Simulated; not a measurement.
# La3Al3Au3, PBEsol: a self-consistent calculation at fixed positions

Program: an electronic-structure code (development build), plane waves with its own PAW datasets. The cell is a known structure type with other elements put in, at an estimated volume. It was generated, and needn't be a real material.

## Input

Lengths are in Å, energies in eV and positions fractional. Keys for the starting density, mixing and convergence are left out.

```yaml
crystal:
  lattice:
    - [7.813616, 0.0, 0.0]
    - [-3.906808, 6.76679, 0.0]
    - [0.0, 0.0, 4.263439]
  atoms:
    - { symbol: La, position: [0.58449, 0.0, 0.0] }
    - { symbol: La, position: [0.41551, 0.41551, 0.0] }
    - { symbol: La, position: [0.0, 0.58449, 0.0] }
    - { symbol: Al, position: [0.239, 0.0, 0.5] }
    - { symbol: Al, position: [0.761, 0.761, 0.5] }
    - { symbol: Al, position: [0.0, 0.239, 0.5] }
    - { symbol: Au, position: [0.3333, 0.6667, 0.5] }
    - { symbol: Au, position: [0.6667, 0.3333, 0.5] }
    - { symbol: Au, position: [0.0, 0.0, 0.0] }
kpoints:
  mp_grid: { grid: [3, 3, 4], shift: [0.0, 0.0, 0.0] }
magnetization:
  spin_polarized: false
scf:
  occupations: { method: fermi_dirac, width: 0.0882 }
  lower_state_search: "off"
hamiltonian:
  pseudopotentials: { kind: paw }
  xc: pbesol
basis:
  ecutwfc: 420
```

## Result

- Free energy: -59084.8207 eV per cell, -6564.9801 eV per atom (its zero depends on the PAW datasets)
- Energy extrapolated to zero smearing: -59084.7392 eV per cell
- Valence electrons: 99
- k-points at the start of the run: 12
- Spin: not polarised

Electrons near each atom are the smooth valence density's integral over a sphere (radii in Å: La 1.40, Al 1.40, Au 1.40). The spheres may overlap, only waves up to 11 Å⁻¹ are summed, and the values aren't ionic charges.

| Atom | Electrons |
|---|---|
| La 1 | 8.18 |
| La 2 | 8.18 |
| La 3 | 8.18 |
| Al 4 | 1.85 |
| Al 5 | 1.85 |
| Al 6 | 1.85 |
| Au 7 | 17.87 |
| Au 8 | 17.87 |
| Au 9 | 17.87 |

Long-wave Fourier components of the smooth valence density, as the integral over the cell of the density times exp(-iG·r), in electrons:

| h k l | d, Å | Re | Im |
|---|---|---|---|
| 0 1 0 | 6.767 | -3.82 | 0.00 |
| 1 0 0 | 6.767 | -3.82 | 0.00 |
| 1 -1 0 | 6.767 | -3.84 | 0.00 |
| 0 0 1 | 4.263 | 0.18 | 0.00 |
| 1 1 0 | 3.907 | 34.3 | 8.82 |
| 1 -2 0 | 3.907 | 34.3 | 8.82 |
| 2 -1 0 | 3.907 | 34.3 | -8.82 |
| 0 1 1 | 3.607 | 22.2 | 0.00 |
| 0 1 -1 | 3.607 | 22.2 | 0.00 |
| 1 0 1 | 3.607 | 22.2 | 0.00 |
| 1 0 -1 | 3.607 | 22.2 | 0.00 |
| 1 -1 1 | 3.607 | 22.2 | 0.00 |
| 1 -1 -1 | 3.607 | 22.2 | 0.00 |
| 0 2 0 | 3.383 | 8.65 | 0.00 |

This state isn't known to be the ground state.
